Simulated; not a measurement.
# GaTiFe2, PBE: a self-consistent calculation at fixed positions

Program: an electronic-structure code (development build), plane waves with its own PAW datasets. The cell is strained, with displaced atoms. It was generated, and needn't be a real material.

## Input

Lengths are in Å, energies in eV and positions fractional. Keys for the starting density, mixing and convergence are left out.

```yaml
crystal:
  lattice:
    - [0.075394, 2.994789, 2.939577]
    - [2.911265, 0.084935, 2.930035]
    - [2.938348, 3.012331, 0.057852]
  atoms:
    - { symbol: Ga, position: [0.054748, 0.993276, 0.956222] }
    - { symbol: Ti, position: [0.47556, 0.469981, 0.527429] }
    - { symbol: Fe, position: [0.224347, 0.277473, 0.225933] }
    - { symbol: Fe, position: [0.762434, 0.738769, 0.721894] }
kpoints:
  mp_grid: { grid: [5, 5, 5], shift: [0.0, 0.5, 0.0] }
magnetization:
  spin_polarized: false
scf:
  occupations: { method: fermi_dirac }
  lower_state_search: "off"
hamiltonian:
  pseudopotentials: { kind: paw }
  xc: pbe
basis:
  ecutwfc: 420
```

## Result

- Free energy: -15244.6095 eV per cell, -3811.1524 eV per atom (its zero depends on the PAW datasets)
- Energy extrapolated to zero smearing: -15244.5370 eV per cell
- Valence electrons: 57
- k-points at the start of the run: 63
- Spin: not polarised

Electrons near each atom are the smooth valence density's integral over a sphere (radii in Å: Ga 1.40, Ti 1.40, Fe 1.40). The spheres may overlap, only waves up to 11 Å⁻¹ are summed, and the values aren't ionic charges.

| Atom | Electrons |
|---|---|
| Ga 1 | 12.64 |
| Ti 2 | 11.41 |
| Fe 3 | 16.07 |
| Fe 4 | 16.08 |

Long-wave Fourier components of the smooth valence density, as the integral over the cell of the density times exp(-iG·r), in electrons:

| h k l | d, Å | Re | Im |
|---|---|---|---|
| 1 1 1 | 3.453 | 2.13 | -1.59 |
| 0 0 1 | 3.363 | 1.14 | 3.98 |
| 1 0 0 | 3.336 | 4.14 | -4.36 |
| 0 1 0 | 3.322 | -1.14 | -0.94 |
| 1 0 1 | 2.959 | -5.92 | -5.42 |
| 1 1 0 | 2.905 | -7.29 | -0.03 |
| 0 1 1 | 2.885 | -6.54 | 0.40 |
| 1 1 2 | 2.103 | 28.8 | 7.26 |
| 2 1 1 | 2.097 | 28.6 | 2.41 |
| 1 2 1 | 2.064 | 28.8 | 3.62 |
| 0 1 -1 | 2.050 | 28.1 | -3.52 |
| 1 0 -1 | 2.031 | 27.0 | -4.55 |
| 1 -1 0 | 2.031 | 27.7 | -1.27 |
| 2 1 2 | 1.809 | 3.52 | -0.73 |

This state isn't known to be the ground state. Spin polarisation was switched off, and a magnetic state may lie much lower.
